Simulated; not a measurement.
# Pr2Er2S4O2, a composed functional: a self-consistent calculation at fixed positions

Program: an electronic-structure code (development build), plane waves with its own PAW datasets. The cell is a slab in vacuum. It was generated, and needn't be a real material.

## Input

Lengths are in Å, energies in eV and positions fractional. Keys for the starting density, mixing and convergence are left out.

```yaml
crystal:
  lattice:
    - [5.59933, 0.0, 0.0]
    - [2.711546, 12.693721, 0.0]
    - [0.0, 0.0, 11.926401]
  atoms:
    - { symbol: Pr, position: [0.047181, 0.081514, 0.090284] }
    - { symbol: Pr, position: [0.64135, 0.892257, 0.050056] }
    - { symbol: Er, position: [0.828404, 0.570267, 0.202313] }
    - { symbol: Er, position: [0.405182, 0.374119, 0.161054] }
    - { symbol: S, position: [0.899859, 0.379739, 0.173138] }
    - { symbol: S, position: [0.341969, 0.544031, 0.207595] }
    - { symbol: S, position: [0.201706, 0.787785, 0.013253] }
    - { symbol: S, position: [0.527104, 0.17987, 0.126831] }
    - { symbol: O, position: [0.889795, 0.956899, 0.189458] }
    - { symbol: O, position: [0.375605, 0.958569, 0.177633] }
kpoints:
  mp_grid: { grid: [4, 2, 1], shift: [0.0, 0.5, 0.0] }
magnetization:
  spin_polarized: false
scf:
  occupations: { method: fermi_dirac }
  lower_state_search: standard
hamiltonian:
  pseudopotentials: { kind: paw }
  xc: { exchange: r2scan, correlation: pbesol }
basis:
  ecutwfc: 500
```

## Result

- Free energy: -42913.2926 eV per cell, -4291.3293 eV per atom (its zero depends on the PAW datasets)
- Energy extrapolated to zero smearing: -42912.6445 eV per cell
- Valence electrons: 106
- k-points at the start of the run: 4
- Spin: not polarised

Electrons near each atom are the smooth valence density's integral over a sphere (radii in Å: Pr 1.40, Er 1.40, S 1.32, O 0.95). The spheres may overlap, only waves up to 11 Å⁻¹ are summed, and the values aren't ionic charges.

| Atom | Electrons |
|---|---|
| Pr 1 | 10.30 |
| Pr 2 | 10.37 |
| Er 3 | 19.96 |
| Er 4 | 20.18 |
| S 5 | 5.45 |
| S 6 | 5.59 |
| S 7 | 5.10 |
| S 8 | 5.33 |
| O 9 | 5.50 |
| O 10 | 5.55 |

Long-wave Fourier components of the smooth valence density, as its integral over the cell times exp(-iG·r), in electrons:

| h k l | d, Å | Re | Im |
|---|---|---|---|
| 0 1 0 | 12.694 | -8.37 | -3.11 |
| 0 0 1 | 11.926 | 57.9 | -74.8 |
| 0 1 1 | 8.692 | 0.54 | 16.8 |
| 0 1 -1 | 8.692 | 14.9 | -19.2 |
| 0 2 0 | 6.347 | 26.4 | 12.8 |
| 0 0 2 | 5.963 | -22.3 | -64.4 |
| 0 2 1 | 5.603 | 13.5 | -14.4 |
| 0 2 -1 | 5.603 | 2.61 | 37.1 |
| 1 0 0 | 5.476 | -5.36 | 4.64 |
| 1 1 0 | 5.460 | -7.04 | 5.84 |
| 0 1 2 | 5.397 | 17.1 | 9.98 |
| 0 1 -2 | 5.397 | 40.8 | 1.15 |
| 1 0 1 | 4.976 | 1.42 | 3.16 |
| 1 0 -1 | 4.976 | -10.4 | -4.10 |

This state isn't known to be the ground state.
